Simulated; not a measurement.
# Sb2Se2Te, PBE: a self-consistent calculation at fixed positions

Program: an electronic-structure code (development build), plane waves with its own PAW datasets. The cell is a crystal's, with a point defect. It was generated, and needn't be a real material.

## Input

Lengths are in Å, energies in eV and positions fractional. Keys for the starting density, mixing and convergence are left out.

```yaml
crystal:
  lattice:
    - [1.977157, 3.558795, -0.01186]
    - [-2.023851, 3.585754, 0.000735]
    - [-0.014551, -2.396874, 9.748378]
  atoms:
    - { symbol: Sb, position: [0.381957, 0.429882, 0.179023] }
    - { symbol: Se, position: [0.616383, 0.625465, 0.820599] }
    - { symbol: Te, position: [0.219932, 0.213713, 0.636439] }
    - { symbol: Se, position: [0.729174, 0.820477, 0.330257] }
    - { symbol: Sb, position: [0.956849, 0.02021, 0.984973] }
kpoints:
  mp_grid: { grid: [5, 5, 2], shift: [0.0, 0.0, 0.5] }
magnetization:
  spin_polarized: false
scf:
  occupations: { method: fermi_dirac }
  lower_state_search: "off"
hamiltonian:
  pseudopotentials: { kind: paw }
  xc: pbe
basis:
  ecutwfc: 420
```

## Result

- Free energy: -30886.4811 eV per cell, -6177.2962 eV per atom (its zero depends on the PAW datasets)
- Energy extrapolated to zero smearing: -30886.4682 eV per cell
- Valence electrons: 78
- k-points at the start of the run: 25
- Spin: not polarised

Electrons near each atom are the smooth valence density's integral over a sphere (radii in Å: Sb 1.40, Se 1.40, Te 1.40). The spheres may overlap, only waves up to 11 Å⁻¹ are summed, and the values aren't ionic charges.

| Atom | Electrons |
|---|---|
| Sb 1 | 13.03 |
| Se 2 | 14.84 |
| Te 3 | 13.94 |
| Se 4 | 14.89 |
| Sb 5 | 13.12 |

Long-wave Fourier components of the smooth valence density, as the integral over the cell of the density times exp(-iG·r), in electrons:

| h k l | d, Å | Re | Im |
|---|---|---|---|
| 0 0 1 | 9.745 | 9.37 | 0.43 |
| 0 0 2 | 4.872 | -13.3 | 2.36 |
| 1 1 -1 | 3.547 | -1.73 | 0.65 |
| 0 1 0 | 3.487 | 0.07 | 3.36 |
| 1 1 0 | 3.467 | -6.73 | -1.83 |
| 1 0 0 | 3.444 | -6.01 | 5.24 |
| 0 1 -1 | 3.410 | -7.46 | 3.23 |
| 1 0 -1 | 3.382 | -2.67 | 1.84 |
| 0 0 3 | 3.248 | 8.67 | 8.10 |
| 1 1 -2 | 3.213 | 5.30 | 2.50 |
| 0 1 1 | 3.169 | 3.91 | 0.57 |
| 1 0 1 | 3.127 | 6.23 | 5.92 |
| 1 1 1 | 3.044 | 44.2 | 1.98 |
| 0 1 -2 | 3.005 | 41.7 | -11.3 |

This state isn't known to be the ground state.
